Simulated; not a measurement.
# Pt4Yb4, r2SCAN: a self-consistent calculation at fixed positions

Program: an electronic-structure code (development build), plane waves with its own PAW datasets. The cell is a known structure type with other elements put in, at an estimated volume. It was generated, and needn't be a real material.

## Input

Lengths are in Å, energies in eV and positions fractional. Keys for the starting density, mixing and convergence are left out.

```yaml
crystal:
  lattice:
    - [6.80016812, 0.0, 0.0]
    - [0.0, 4.23159564, 0.0]
    - [0.0, 0.0, 5.29091859]
  atoms:
    - { symbol: Pt, position: [0.04, 0.25, 0.653] }
    - { symbol: Pt, position: [0.46, 0.75, 0.153] }
    - { symbol: Pt, position: [0.54, 0.25, 0.847] }
    - { symbol: Pt, position: [0.96, 0.75, 0.347] }
    - { symbol: Yb, position: [0.185, 0.25, 0.144] }
    - { symbol: Yb, position: [0.315, 0.75, 0.644] }
    - { symbol: Yb, position: [0.685, 0.25, 0.356] }
    - { symbol: Yb, position: [0.815, 0.75, 0.856] }
kpoints:
  mp_grid: { grid: [3, 4, 4], shift: [0.0, 0.0, 0.5] }
magnetization:
  spin_polarized: false
scf:
  occupations: { method: methfessel_paxton, width: 0.0115 }
  lower_state_search: standard
hamiltonian:
  pseudopotentials: { kind: paw }
  xc: r2scan
basis:
  ecutwfc: 500
```

## Result

- Free energy: -105378.8655 eV per cell, -13172.3582 eV per atom (its zero depends on the PAW datasets)
- Energy extrapolated to zero smearing: -105378.8654 eV per cell
- Valence electrons: 168
- k-points at the start of the run: 12
- Spin: not polarised

Electrons near each atom are the smooth valence density's integral over a sphere (radii in Å: Pt 1.40, Yb 1.40). The spheres may overlap, only waves up to 11 Å⁻¹ are summed, and the values aren't ionic charges.

| Atom | Electrons |
|---|---|
| Pt 1 | 17.30 |
| Pt 2 | 17.30 |
| Pt 3 | 17.30 |
| Pt 4 | 17.30 |
| Yb 5 | 22.29 |
| Yb 6 | 22.29 |
| Yb 7 | 22.29 |
| Yb 8 | 22.29 |

Long-wave Fourier components of the smooth valence density, as its integral over the cell times exp(-iG·r), in electrons:

| h k l | d, Å | Re | Im |
|---|---|---|---|
| 1 0 1 | 4.176 | -11.6 | 0.00 |
| 1 0 -1 | 4.176 | -11.6 | 0.00 |
| 2 0 0 | 3.400 | -5.72 | 0.00 |
| 0 1 1 | 3.305 | -15.5 | 0.00 |
| 0 1 -1 | 3.305 | 15.5 | 0.00 |
| 1 1 1 | 2.972 | -31.0 | 0.00 |
| 1 1 -1 | 2.972 | -31.0 | 0.00 |
| 1 -1 1 | 2.972 | 31.0 | 0.00 |
| 1 -1 -1 | 2.972 | 31.0 | 0.00 |
| 2 0 1 | 2.860 | -20.1 | 0.00 |
| 2 0 -1 | 2.860 | 20.1 | 0.00 |
| 2 1 0 | 2.651 | -62.9 | 0.00 |
| 2 -1 0 | 2.651 | 62.9 | 0.00 |
| 0 0 2 | 2.646 | -27.8 | 0.00 |

This state isn't known to be the ground state.
